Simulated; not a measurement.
# Li2P, PBE: a self-consistent calculation at fixed positions

Program: an electronic-structure code (development build), plane waves with its own PAW datasets. The cell is a known structure type with other elements put in, then strained and with its atoms displaced. It was generated, and needn't be a real material.

## Input

Lengths are in Å, energies in eV and positions fractional. Keys for the starting density, mixing and convergence are left out.

```yaml
crystal:
  lattice:
    - [0.001304, 2.898914, 2.892807]
    - [2.87209, 0.038103, 2.856009]
    - [2.889285, 2.879311, 0.020907]
  atoms:
    - { symbol: Li, position: [0.254695, 0.326528, 0.138313] }
    - { symbol: Li, position: [0.756916, 0.71211, 0.801869] }
    - { symbol: P, position: [0.005793, 0.97252, 0.946639] }
kpoints:
  mp_grid: { grid: [5, 6, 5], shift: [0.0, 0.0, 0.5] }
magnetization:
  spin_polarized: false
scf:
  occupations: { method: fermi_dirac }
  lower_state_search: "off"
hamiltonian:
  pseudopotentials: { kind: paw }
  xc: pbe
basis:
  ecutwfc: 420
```

## Result

- Free energy: -1165.7377 eV per cell, -388.5792 eV per atom (its zero depends on the PAW datasets)
- Energy extrapolated to zero smearing: -1165.7095 eV per cell
- Valence electrons: 11
- k-points at the start of the run: 76
- Spin: not polarised

Electrons near each atom are the smooth valence density's integral over a sphere (radii in Å: Li 1.40, P 1.39). The spheres may overlap, only waves up to 11 Å⁻¹ are summed, and the values aren't ionic charges.

| Atom | Electrons |
|---|---|
| Li 1 | 3.11 |
| Li 2 | 3.08 |
| P 3 | 4.41 |

Long-wave Fourier components of the smooth valence density, as its integral over the cell times exp(-iG·r), in electrons:

| h k l | d, Å | Re | Im |
|---|---|---|---|
| 1 1 1 | 3.339 | 1.31 | 1.02 |
| 1 0 0 | 3.337 | 2.25 | -0.08 |
| 0 0 1 | 3.306 | 4.05 | 1.11 |
| 0 1 0 | 3.280 | 0.69 | 0.57 |
| 0 1 1 | 2.880 | -2.18 | 0.57 |
| 1 0 1 | 2.870 | -1.57 | 0.00 |
| 1 1 0 | 2.864 | -1.78 | 0.78 |
| 2 1 1 | 2.048 | 3.24 | 0.13 |
| 1 1 2 | 2.039 | 2.58 | 0.82 |
| 1 0 -1 | 2.036 | 3.01 | -0.75 |
| 1 -1 0 | 2.026 | 3.00 | 0.16 |
| 1 2 1 | 2.025 | 3.03 | -0.13 |
| 0 1 -1 | 2.007 | 2.16 | -0.60 |
| 2 1 2 | 1.742 | 1.68 | 0.30 |

This state isn't known to be the ground state.
